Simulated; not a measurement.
# PCa3Cl3C, a composed functional +U: a self-consistent calculation at fixed positions

Program: an electronic-structure code (development build), plane waves with its own PAW datasets. The cell is a crystal's, with a point defect. It was generated, and needn't be a real material.

## Input

Lengths are in Å, energies in eV and positions fractional. Keys for the starting density, mixing and convergence are left out.

```yaml
crystal:
  lattice:
    - [5.59173, -0.037445, -0.0318]
    - [-0.037445, 5.731597, 0.040599]
    - [-0.0318, 0.040599, 5.464093]
  atoms:
    - { symbol: P, position: [0.963628, 0.986879, 0.022447] }
    - { symbol: Ca, position: [0.469672, 0.979556, 0.986978] }
    - { symbol: Ca, position: [0.982004, 0.478361, 0.974918] }
    - { symbol: Ca, position: [0.001292, 0.023814, 0.560173] }
    - { symbol: Cl, position: [0.027772, 0.473348, 0.486652] }
    - { symbol: Cl, position: [0.517095, 0.007162, 0.5328] }
    - { symbol: Cl, position: [0.526701, 0.488939, 0.013997] }
    - { symbol: C, position: [0.606223, 0.433562, 0.417632] }
kpoints:
  mp_grid: { grid: [3, 3, 4], shift: [0.0, 0.5, 0.0] }
magnetization:
  spin_polarized: false
scf:
  occupations: { method: fermi_dirac }
  lower_state_search: "off"
hamiltonian:
  pseudopotentials: { kind: paw }
  xc: { exchange: rpw86, correlation: lyp }
  hubbard:
    projectors: all-electron-ortho-atomic
    sites: [{ species: C, l: p, u_eff: 5.17 }]
total_charge: -2
basis:
  ecutwfc: 420
```

## Result

- Free energy: -9809.6888 eV per cell, -1226.2111 eV per atom (its zero depends on the PAW datasets)
- Energy extrapolated to zero smearing: -9809.6144 eV per cell
- Valence electrons: 62
- k-points at the start of the run: 19
- Spin: not polarised

Electrons near each atom are the smooth valence density's integral over a sphere (radii in Å: P 1.39, Ca 1.40, Cl 1.28, C 1.06). The spheres may overlap, only waves up to 11 Å⁻¹ are summed, and the values aren't ionic charges.

| Atom | Electrons |
|---|---|
| P 1 | 4.81 |
| Ca 2 | 8.70 |
| Ca 3 | 8.70 |
| Ca 4 | 8.74 |
| Cl 5 | 6.38 |
| Cl 6 | 6.40 |
| Cl 7 | 6.39 |
| C 8 | 3.34 |

Eigenvalues of the Hubbard occupation matrices (for one spin):

- C 8 2p: 0.13 0.48 0.93

Long-wave Fourier components of the smooth valence density, as its integral over the cell times exp(-iG·r), in electrons:

| h k l | d, Å | Re | Im |
|---|---|---|---|
| 0 1 0 | 5.731 | 3.14 | -3.99 |
| 1 0 0 | 5.591 | 3.51 | 3.01 |
| 0 0 1 | 5.463 | 3.66 | 2.83 |
| 1 -1 0 | 4.028 | -7.03 | -0.62 |
| 0 1 1 | 3.983 | -5.63 | 7.61 |
| 1 1 0 | 3.976 | -5.17 | -4.55 |
| 1 0 -1 | 3.930 | -6.87 | -3.08 |
| 0 1 -1 | 3.926 | -5.14 | -1.86 |
| 1 0 1 | 3.886 | -4.71 | 2.48 |
| 1 -1 -1 | 3.271 | -3.48 | -0.51 |
| 1 1 1 | 3.218 | -5.12 | -3.77 |
| 1 -1 1 | 3.214 | -6.56 | -2.17 |
| 1 1 -1 | 3.212 | -5.79 | -0.64 |
| 0 2 0 | 2.865 | 28.6 | 4.26 |

This state isn't known to be the ground state.
